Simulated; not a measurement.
# Pb4Ca7, r2SCAN: a self-consistent calculation at fixed positions

Program: an electronic-structure code (development build), plane waves with its own PAW datasets. The cell is a crystal's, with a point defect. It was generated, and needn't be a real material.

## Input

Lengths are in Å, energies in eV and positions fractional. Keys for the starting density, mixing and convergence are left out.

```yaml
crystal:
  lattice:
    - [8.286776, 0.004367, -0.005458]
    - [0.002663, 5.021532, -9.6e-05]
    - [-0.006247, -0.00018, 9.421023]
  atoms:
    - { symbol: Pb, position: [0.264516, 0.253745, 0.38698] }
    - { symbol: Pb, position: [0.238582, 0.7503, 0.886502] }
    - { symbol: Pb, position: [0.758732, 0.240681, 0.109558] }
    - { symbol: Pb, position: [0.736657, 0.755078, 0.60988] }
    - { symbol: Ca, position: [0.024302, 0.252738, 0.675629] }
    - { symbol: Ca, position: [0.475878, 0.746982, 0.180951] }
    - { symbol: Ca, position: [0.979304, 0.750807, 0.320679] }
    - { symbol: Ca, position: [0.150884, 0.2608, 0.063055] }
    - { symbol: Ca, position: [0.348329, 0.745997, 0.571014] }
    - { symbol: Ca, position: [0.646601, 0.25186, 0.433098] }
    - { symbol: Ca, position: [0.852009, 0.750318, 0.928205] }
kpoints:
  mp_grid: { grid: [2, 4, 2], shift: [0.5, 0.5, 0.5] }
magnetization:
  spin_polarized: false
scf:
  occupations: { method: fermi_dirac }
  lower_state_search: "off"
hamiltonian:
  pseudopotentials: { kind: paw }
  xc: r2scan
basis:
  ecutwfc: 500
```

## Result

- Free energy: -60440.8431 eV per cell, -5494.6221 eV per atom (its zero depends on the PAW datasets)
- Energy extrapolated to zero smearing: -60440.6714 eV per cell
- Valence electrons: 126
- k-points at the start of the run: 8
- Spin: not polarised

Electrons near each atom are the smooth valence density's integral over a sphere (radii in Å: Pb 1.40, Ca 1.40). The spheres may overlap, only waves up to 11 Å⁻¹ are summed, and the values aren't ionic charges.

| Atom | Electrons |
|---|---|
| Pb 1 | 12.22 |
| Pb 2 | 12.17 |
| Pb 3 | 12.17 |
| Pb 4 | 12.19 |
| Ca 5 | 8.31 |
| Ca 6 | 8.30 |
| Ca 7 | 8.31 |
| Ca 8 | 8.43 |
| Ca 9 | 8.41 |
| Ca 10 | 8.43 |
| Ca 11 | 8.41 |

Long-wave Fourier components of the smooth valence density, as its integral over the cell times exp(-iG·r), in electrons:

| h k l | d, Å | Re | Im |
|---|---|---|---|
| 0 0 1 | 9.421 | -4.15 | -7.67 |
| 1 0 0 | 8.287 | 8.22 | -1.78 |
| 1 0 -1 | 6.226 | 8.91 | -8.34 |
| 1 0 1 | 6.218 | 11.1 | 7.21 |
| 0 1 0 | 5.021 | -0.26 | 7.56 |
| 0 0 2 | 4.710 | 12.8 | -5.29 |
| 0 1 -1 | 4.431 | 19.4 | 2.66 |
| 0 1 1 | 4.431 | -19.0 | 2.92 |
| 1 1 0 | 4.297 | -0.98 | -4.65 |
| 1 -1 0 | 4.293 | 0.89 | 7.99 |
| 2 0 0 | 4.143 | -27.8 | 1.48 |
| 1 0 -2 | 4.098 | -23.6 | -4.15 |
| 1 0 2 | 4.093 | 15.9 | 6.58 |
| 1 1 -1 | 3.910 | 3.93 | -1.50 |

This state isn't known to be the ground state.
